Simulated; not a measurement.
# Ti2Si4, PBE with spin-orbit coupling: a self-consistent calculation at fixed positions

Program: an electronic-structure code (development build), plane waves with its own PAW datasets. The cell matches entry 1532210 of the Crystallography Open Database, at 0.998 times its volume per atom.

## Input

Lengths are in Å, energies in eV and positions fractional. Keys for the starting density, mixing and convergence are left out.

```yaml
crystal:
  lattice:
    - [-4.131476, 2.398634, 0.0]
    - [0.0, 2.398634, 4.273439]
    - [4.131476, 2.398634, 0.0]
  atoms:
    - { symbol: Ti, position: [0.0, 0.0, 0.0], spin: 1, spin_axis: [0.20502, 0.83748, -0.50655] }
    - { symbol: Ti, position: [0.75, 0.5, 0.25], spin: 1, spin_axis: [-0.41961, -0.90085, -0.11135] }
    - { symbol: Si, position: [0.66328, 0.0, 0.33672] }
    - { symbol: Si, position: [0.33672, 0.0, 0.66328] }
    - { symbol: Si, position: [0.08672, 0.5, 0.91328] }
    - { symbol: Si, position: [0.41328, 0.5, 0.58672] }
kpoints:
  mp_grid: { grid: [5, 4, 5], shift: [0.5, 0.0, 0.5] }
magnetization:
  noncollinear: true
  spin_orbit: true
scf:
  occupations: { method: fermi_dirac, width: 0.0228 }
hamiltonian:
  pseudopotentials: { kind: paw_fr }
  xc: pbe
basis:
  ecutwfc: 420
```

## Result

- Free energy: -7546.0888 eV per cell, -1257.6815 eV per atom (its zero depends on the PAW datasets)
- Energy extrapolated to zero smearing: -7546.0876 eV per cell
- Valence electrons: 40
- k-points at the start of the run: 100
- Spin: spinor wavefunctions, with every site's spin moment under 0.01 μB

Electrons near each atom are the smooth valence density's integral over a sphere (radii in Å: Ti 1.40, Si 1.40). The spheres may overlap, only waves up to 11 Å⁻¹ are summed, and the values aren't ionic charges.

| Atom | Electrons |
|---|---|
| Ti 1 | 11.22 |
| Ti 2 | 11.22 |
| Si 3 | 3.58 |
| Si 4 | 3.58 |
| Si 5 | 3.58 |
| Si 6 | 3.58 |

Long-wave Fourier components of the smooth valence density, as its integral over the cell times exp(-iG·r), in electrons:

| h k l | d, Å | Re | Im |
|---|---|---|---|
| 1 0 0 | 3.732 | 6.76 | 6.76 |
| 1 1 0 | 3.732 | 6.75 | -6.75 |
| 0 0 1 | 3.732 | 6.76 | -6.76 |
| 0 1 1 | 3.732 | 6.75 | 6.75 |
| 1 1 -1 | 2.970 | 12.6 | 0.00 |
| 1 -1 -1 | 2.970 | 12.6 | 0.00 |
| 0 1 -1 | 2.349 | 5.40 | -5.40 |
| 0 2 1 | 2.349 | 5.40 | -5.40 |
| 1 2 0 | 2.349 | 5.40 | 5.40 |
| 1 -1 0 | 2.349 | 5.40 | -5.40 |
| 1 0 -2 | 2.300 | 6.32 | -6.32 |
| 1 -1 -2 | 2.300 | 6.32 | 6.32 |
| 2 0 -1 | 2.300 | 6.32 | -6.32 |
| 2 1 -1 | 2.300 | 6.32 | 6.32 |

This state isn't known to be the ground state.
